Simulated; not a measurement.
# COH2, PBE: a self-consistent calculation at fixed positions

Program: an electronic-structure code (development build), plane waves with its own PAW datasets. The system is an isolated atom, molecule or cluster in a periodic box.

## Input

Lengths are in Å, energies in eV and positions fractional. Keys for the starting density, mixing and convergence are left out.

```yaml
crystal:
  lattice:
    - [11.651123, 0.0, 0.0]
    - [0.0, 10.221268, 0.0]
    - [0.0, 0.0, 11.722339]
  atoms:
    - { symbol: C, position: [0.493728259, 0.504549577, 0.47638426] }
    - { symbol: O, position: [0.471544551, 0.480806771, 0.580761576] }
    - { symbol: H, position: [0.421800954, 0.519193229, 0.419238424] }
    - { symbol: H, position: [0.578199046, 0.509583956, 0.44999549] }
kpoints:
  mp_grid: { grid: [1, 1, 1], shift: [0.0, 0.0, 0.0] }
magnetization:
  spin_polarized: false
scf:
  occupations: { method: gaussian, width: 0.0125 }
  lower_state_search: "off"
hamiltonian:
  pseudopotentials: { kind: paw }
  xc: pbe
basis:
  ecutwfc: 420
```

## Result

- Free energy: -848.6192 eV per cell, -212.1548 eV per atom (its zero depends on the PAW datasets)
- Energy extrapolated to zero smearing: -848.6192 eV per cell
- Valence electrons: 12
- k-points at the start of the run: 1
- Spin: not polarised

Electrons near each atom are the smooth valence density's integral over a sphere (radii in Å: C 1.06, O 0.95, H 0.66). The spheres may overlap, only waves up to 11 Å⁻¹ are summed, and the values aren't ionic charges.

| Atom | Electrons |
|---|---|
| C 1 | 4.85 |
| O 2 | 5.79 |
| H 3 | 0.89 |
| H 4 | 0.95 |

Long-wave Fourier components of the smooth valence density, as its integral over the cell times exp(-iG·r), in electrons:

| h k l | d, Å | Re | Im |
|---|---|---|---|
| 0 0 1 | 11.722 | -10.7 | 1.75 |
| 1 0 0 | 11.651 | -11.3 | -1.25 |
| 0 1 0 | 10.221 | -11.5 | -0.47 |
| 1 0 1 | 8.264 | 10.5 | -0.69 |
| 1 0 -1 | 8.264 | 9.64 | 2.78 |
| 0 1 1 | 7.704 | 10.7 | -1.30 |
| 0 1 -1 | 7.704 | 9.77 | 2.07 |
| 1 1 0 | 7.684 | 10.8 | 1.66 |
| 1 -1 0 | 7.684 | 11.0 | 0.73 |
| 1 1 1 | 6.426 | -10.4 | 0.21 |
| 1 1 -1 | 6.426 | -8.74 | -2.98 |
| 1 -1 1 | 6.426 | -9.73 | 1.13 |
| 1 -1 -1 | 6.426 | -9.74 | -2.37 |
| 0 0 2 | 5.861 | 7.23 | -2.71 |

This state isn't known to be the ground state.
